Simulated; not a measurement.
# Li2Cr2S4, r2SCAN +U: a self-consistent calculation at fixed positions

Program: an electronic-structure code (development build), plane waves with its own PAW datasets. The cell is a known structure type with other elements put in, at an estimated volume. It was generated, and needn't be a real material.

## Input

Lengths are in Å, energies in eV and positions fractional. Keys for the starting density, mixing and convergence are left out.

```yaml
crystal:
  lattice:
    - [0.0, 5.90481212, 0.0]
    - [3.40915165, 0.0, 0.0]
    - [0.0, -1.96827071, 6.16162023]
  atoms:
    - { symbol: Li, position: [0.0, 0.5, 0.5] }
    - { symbol: Li, position: [0.5, 0.0, 0.5] }
    - { symbol: Cr, position: [0.0, 0.0, 0.0] }
    - { symbol: Cr, position: [0.5, 0.5, 0.0] }
    - { symbol: S, position: [0.2655, 0.0, 0.7965] }
    - { symbol: S, position: [0.7655, 0.5, 0.7965] }
    - { symbol: S, position: [0.2345, 0.5, 0.2035] }
    - { symbol: S, position: [0.7345, 0.0, 0.2035] }
kpoints:
  mp_grid: { grid: [3, 5, 3], shift: [0.5, 0.5, 0.0] }
magnetization:
  spin_polarized: true
scf:
  occupations: { method: fermi_dirac, width: 0.0228 }
hamiltonian:
  pseudopotentials: { kind: paw }
  xc: r2scan
  hubbard:
    projectors: all-electron-ortho-atomic
    sites: [{ species: Cr, l: d, u_eff: 2.82 }]
basis:
  ecutwfc: 500
```

## Result

- Free energy: -10805.4272 eV per cell, -1350.6784 eV per atom (its zero depends on the PAW datasets)
- Energy extrapolated to zero smearing: -10805.4272 eV per cell
- Valence electrons: 58
- k-points at the start of the run: 23 (the crystal's symmetry wasn't imposed)
- Spin: collinear
- Total spin moment of the cell: about 6.0 μB

Electrons near each atom are the smooth valence density's integral over a sphere (radii in Å: Li 1.40, Cr 1.40, S 1.32). The spheres may overlap, only waves up to 11 Å⁻¹ are summed, and the values aren't ionic charges. The spin moments are the program's own, from other spheres that don't overlap.

| Atom | Electrons | Spin moment, μB |
|---|---|---|
| Li 1 | 2.55 | 0.00 |
| Li 2 | 2.55 | 0.00 |
| Cr 3 | 13.69 | 2.80 |
| Cr 4 | 13.69 | 2.80 |
| S 5 | 5.60 | -0.08 |
| S 6 | 5.60 | -0.08 |
| S 7 | 5.60 | -0.08 |
| S 8 | 5.60 | -0.08 |

Long-wave Fourier components of the smooth valence density, as the integral over the cell of the density times exp(-iG·r), in electrons:

| h k l | d, Å | Re | Im |
|---|---|---|---|
| 0 0 1 | 6.162 | 25.7 | 0.00 |
| 0 0 2 | 3.081 | 13.3 | 0.00 |
| 1 1 0 | 2.916 | 13.8 | 0.00 |
| 1 -1 0 | 2.916 | 13.8 | 0.00 |
| 2 0 -1 | 2.916 | 13.8 | 0.00 |
| 1 1 -1 | 2.812 | 12.0 | 0.00 |
| 1 -1 -1 | 2.812 | 12.0 | 0.00 |
| 2 0 0 | 2.812 | 12.0 | 0.00 |
| 1 1 1 | 2.488 | 26.2 | 0.00 |
| 1 -1 1 | 2.488 | 26.2 | 0.00 |
| 2 0 -2 | 2.488 | 26.2 | 0.00 |
| 1 1 -2 | 2.307 | 9.35 | 0.00 |
| 1 -1 -2 | 2.307 | 9.35 | 0.00 |
| 2 0 1 | 2.307 | 9.35 | 0.00 |

This state isn't known to be the ground state.
